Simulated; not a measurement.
# Pr2Pd4, a composed functional: a self-consistent calculation at fixed positions

Program: an electronic-structure code (development build), plane waves with its own PAW datasets. The cell is a known structure type with other elements put in, then strained and with its atoms displaced. It was generated, and needn't be a real material.

## Input

Lengths are in Å, energies in eV and positions fractional. Keys for the starting density, mixing and convergence are left out.

```yaml
crystal:
  lattice:
    - [-0.035017, 3.943288, 4.053554]
    - [3.995969, -0.02576, 4.044297]
    - [3.912108, 3.85017, 0.058101]
  atoms:
    - { symbol: Pr, position: [0.000235, 0.997536, 0.998348] }
    - { symbol: Pr, position: [0.238324, 0.252167, 0.259085] }
    - { symbol: Pd, position: [0.626364, 0.620217, 0.647173] }
    - { symbol: Pd, position: [0.124196, 0.623479, 0.605747] }
    - { symbol: Pd, position: [0.626969, 0.601326, 0.137977] }
    - { symbol: Pd, position: [0.598543, 0.144464, 0.628228] }
kpoints:
  mp_grid: { grid: [4, 4, 4], shift: [0.5, 0.0, 0.5] }
magnetization:
  spin_polarized: false
scf:
  occupations: { method: fermi_dirac }
  lower_state_search: standard
hamiltonian:
  pseudopotentials: { kind: paw }
  xc: { exchange: r2scan, correlation: pbesol }
basis:
  ecutwfc: 500
```

## Result

- Free energy: -41895.2368 eV per cell, -6982.5395 eV per atom (its zero depends on the PAW datasets)
- Energy extrapolated to zero smearing: -41894.8977 eV per cell
- Valence electrons: 98
- k-points at the start of the run: 32
- Spin: not polarised

Electrons near each atom are the smooth valence density's integral over a sphere (radii in Å: Pr 1.40, Pd 1.40). The spheres may overlap, only waves up to 11 Å⁻¹ are summed, and the values aren't ionic charges.

| Atom | Electrons |
|---|---|
| Pr 1 | 10.41 |
| Pr 2 | 10.41 |
| Pd 3 | 17.33 |
| Pd 4 | 17.32 |
| Pd 5 | 17.34 |
| Pd 6 | 17.33 |

Long-wave Fourier components of the smooth valence density, as its integral over the cell times exp(-iG·r), in electrons:

| h k l | d, Å | Re | Im |
|---|---|---|---|
| 1 0 0 | 4.633 | -13.1 | 10.8 |
| 0 1 0 | 4.618 | -15.7 | 9.20 |
| 1 1 1 | 4.577 | -8.86 | -15.6 |
| 0 0 1 | 4.489 | -13.1 | 11.9 |
| 1 1 0 | 4.019 | 1.40 | -0.25 |
| 0 1 1 | 3.970 | 1.36 | 0.79 |
| 1 0 1 | 3.908 | -0.48 | 0.06 |
| 1 2 1 | 2.842 | 9.97 | 6.08 |
| 1 -1 0 | 2.828 | 10.5 | -4.99 |
| 2 1 1 | 2.826 | 10.1 | 2.89 |
| 1 0 -1 | 2.807 | 9.82 | 4.63 |
| 0 1 -1 | 2.778 | 9.98 | -0.54 |
| 1 1 2 | 2.744 | 9.66 | 5.73 |
| 2 2 1 | 2.428 | 17.2 | -17.7 |

This state isn't known to be the ground state.
